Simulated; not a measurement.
# GeH3, BLYP: a self-consistent calculation at fixed positions

Program: an electronic-structure code (development build), plane waves with its own PAW datasets. The system is an isolated atom, molecule or cluster in a periodic box.

## Input

Lengths are in Å, energies in eV and positions fractional. Keys for the starting density, mixing and convergence are left out.

```yaml
crystal:
  lattice:
    - [9.825655, 0.0, 0.0]
    - [0.0, 10.470003, 0.0]
    - [0.0, 0.0, 9.582007]
  atoms:
    - { symbol: Ge, position: [0.553612665, 0.480278632, 0.543203069], spin: 1.0 }
    - { symbol: H, position: [0.405890728, 0.479761774, 0.574901823] }
    - { symbol: H, position: [0.581213119, 0.38509754, 0.425098177] }
    - { symbol: H, position: [0.594109272, 0.61490246, 0.499154736] }
kpoints:
  mp_grid: { grid: [1, 1, 1], shift: [0.0, 0.0, 0.0] }
magnetization:
  spin_polarized: true
scf:
  occupations: { method: gaussian, width: 0.0485 }
hamiltonian:
  pseudopotentials: { kind: paw }
  xc: blyp
basis:
  ecutwfc: 420
```

## Result

- Free energy: -4351.1534 eV per cell, -1087.7883 eV per atom (its zero depends on the PAW datasets)
- Energy extrapolated to zero smearing: -4351.1534 eV per cell
- Valence electrons: 17
- k-points at the start of the run: 1
- Spin: collinear
- Total spin moment of the cell: about 1.0 μB

Electrons near each atom are the smooth valence density's integral over a sphere (radii in Å: Ge 1.40, H 0.66). The spheres may overlap, only waves up to 11 Å⁻¹ are summed, and the values aren't ionic charges. The spin moments are the program's own, from other spheres that don't overlap.

| Atom | Electrons | Spin moment, μB |
|---|---|---|
| Ge 1 | 13.31 | 0.05 |
| H 2 | 0.72 | 0.02 |
| H 3 | 0.69 | 0.03 |
| H 4 | 0.69 | 0.03 |

Long-wave Fourier components of the smooth valence density, as its integral over the cell times exp(-iG·r), in electrons:

| h k l | d, Å | Re | Im |
|---|---|---|---|
| 0 1 0 | 10.470 | -15.7 | -1.78 |
| 1 0 0 | 9.826 | -15.1 | 4.89 |
| 0 0 1 | 9.582 | -15.5 | 3.56 |
| 1 1 0 | 7.165 | 14.4 | -2.81 |
| 1 -1 0 | 7.165 | 13.6 | -6.06 |
| 0 1 1 | 7.069 | 14.6 | -1.95 |
| 0 1 -1 | 7.069 | 14.2 | 5.07 |
| 1 0 1 | 6.860 | 13.1 | -7.72 |
| 1 0 -1 | 6.860 | 14.5 | -1.33 |
| 1 1 1 | 5.738 | -12.7 | 5.82 |
| 1 1 -1 | 5.738 | -13.7 | -0.46 |
| 1 -1 1 | 5.738 | -11.6 | 8.73 |
| 1 -1 -1 | 5.738 | -13.4 | 2.37 |
| 0 2 0 | 5.235 | 12.8 | 3.19 |

This state isn't known to be the ground state.
